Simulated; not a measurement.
# F4Au2O10, r2SCAN: a self-consistent calculation at fixed positions

Program: an electronic-structure code (development build), plane waves with its own PAW datasets. The cell is a known structure type with other elements put in, at an estimated volume. It was generated, and needn't be a real material.

## Input

Lengths are in Å, energies in eV and positions fractional. Keys for the starting density, mixing and convergence are left out.

```yaml
crystal:
  lattice:
    - [0.0, 5.077364, 0.0]
    - [5.579428, -2.538682, 0.0]
    - [2.024432, 0.0, -6.267745]
  atoms:
    - { symbol: F, position: [0.45063, 0.72288, 0.3207] }
    - { symbol: F, position: [0.72775, 0.27712, 0.1793] }
    - { symbol: F, position: [0.54937, 0.27712, 0.6793] }
    - { symbol: F, position: [0.27225, 0.72288, 0.8207] }
    - { symbol: Au, position: [0.0, 0.0, 0.5] }
    - { symbol: Au, position: [0.0, 0.0, 0.0] }
    - { symbol: O, position: [0.6414, 0.7428, 0.5029] }
    - { symbol: O, position: [0.8986, 0.2572, 0.9971] }
    - { symbol: O, position: [0.3586, 0.2572, 0.4971] }
    - { symbol: O, position: [0.1014, 0.7428, 0.0029] }
    - { symbol: O, position: [0.4484, 0.0, 0.25] }
    - { symbol: O, position: [0.5516, 0.0, 0.75] }
    - { symbol: O, position: [0.6422, 0.742, 0.1313] }
    - { symbol: O, position: [0.9002, 0.258, 0.3687] }
    - { symbol: O, position: [0.3578, 0.258, 0.8687] }
    - { symbol: O, position: [0.0998, 0.742, 0.6313] }
kpoints:
  mp_grid: { grid: [4, 4, 3], shift: [0.0, 0.5, 0.5] }
magnetization:
  spin_polarized: false
scf:
  occupations: { method: fermi_dirac }
  lower_state_search: "off"
hamiltonian:
  pseudopotentials: { kind: paw }
  xc: r2scan
basis:
  ecutwfc: 500
```

## Result

- Free energy: -35185.1158 eV per cell, -2199.0697 eV per atom (its zero depends on the PAW datasets)
- Energy extrapolated to zero smearing: -35184.9801 eV per cell
- Valence electrons: 126
- k-points at the start of the run: 16
- Spin: not polarised

Electrons near each atom are the smooth valence density's integral over a sphere (radii in Å: F 0.96, Au 1.40, O 0.95). The spheres may overlap, only waves up to 11 Å⁻¹ are summed, and the values aren't ionic charges.

| Atom | Electrons |
|---|---|
| F 1 | 6.68 |
| F 2 | 6.68 |
| F 3 | 6.68 |
| F 4 | 6.68 |
| Au 5 | 19.02 |
| Au 6 | 19.02 |
| O 7 | 5.61 |
| O 8 | 5.61 |
| O 9 | 5.61 |
| O 10 | 5.61 |
| O 11 | 5.43 |
| O 12 | 5.43 |
| O 13 | 5.62 |
| O 14 | 5.62 |
| O 15 | 5.62 |
| O 16 | 5.62 |

Long-wave Fourier components of the smooth valence density, as its integral over the cell times exp(-iG·r), in electrons:

| h k l | d, Å | Re | Im |
|---|---|---|---|
| 0 1 0 | 5.309 | 36.0 | 0.00 |
| 1 0 0 | 4.581 | 10.4 | 0.00 |
| 1 -1 0 | 4.581 | 10.4 | 0.00 |
| 1 0 1 | 3.957 | 22.0 | 0.00 |
| 1 -1 -1 | 3.957 | -22.0 | 0.00 |
| 1 0 -1 | 3.485 | -4.56 | 0.00 |
| 1 -1 1 | 3.485 | 4.56 | 0.00 |
| 0 1 2 | 3.157 | 19.2 | 0.00 |
| 0 0 2 | 3.134 | 18.4 | 0.00 |
| 1 1 1 | 2.932 | -14.5 | 0.00 |
| 1 -2 -1 | 2.932 | 14.5 | 0.00 |
| 1 1 0 | 2.904 | 25.6 | 0.00 |
| 1 -2 0 | 2.904 | 25.6 | 0.00 |
| 1 0 2 | 2.763 | 48.2 | 0.00 |

This state isn't known to be the ground state.
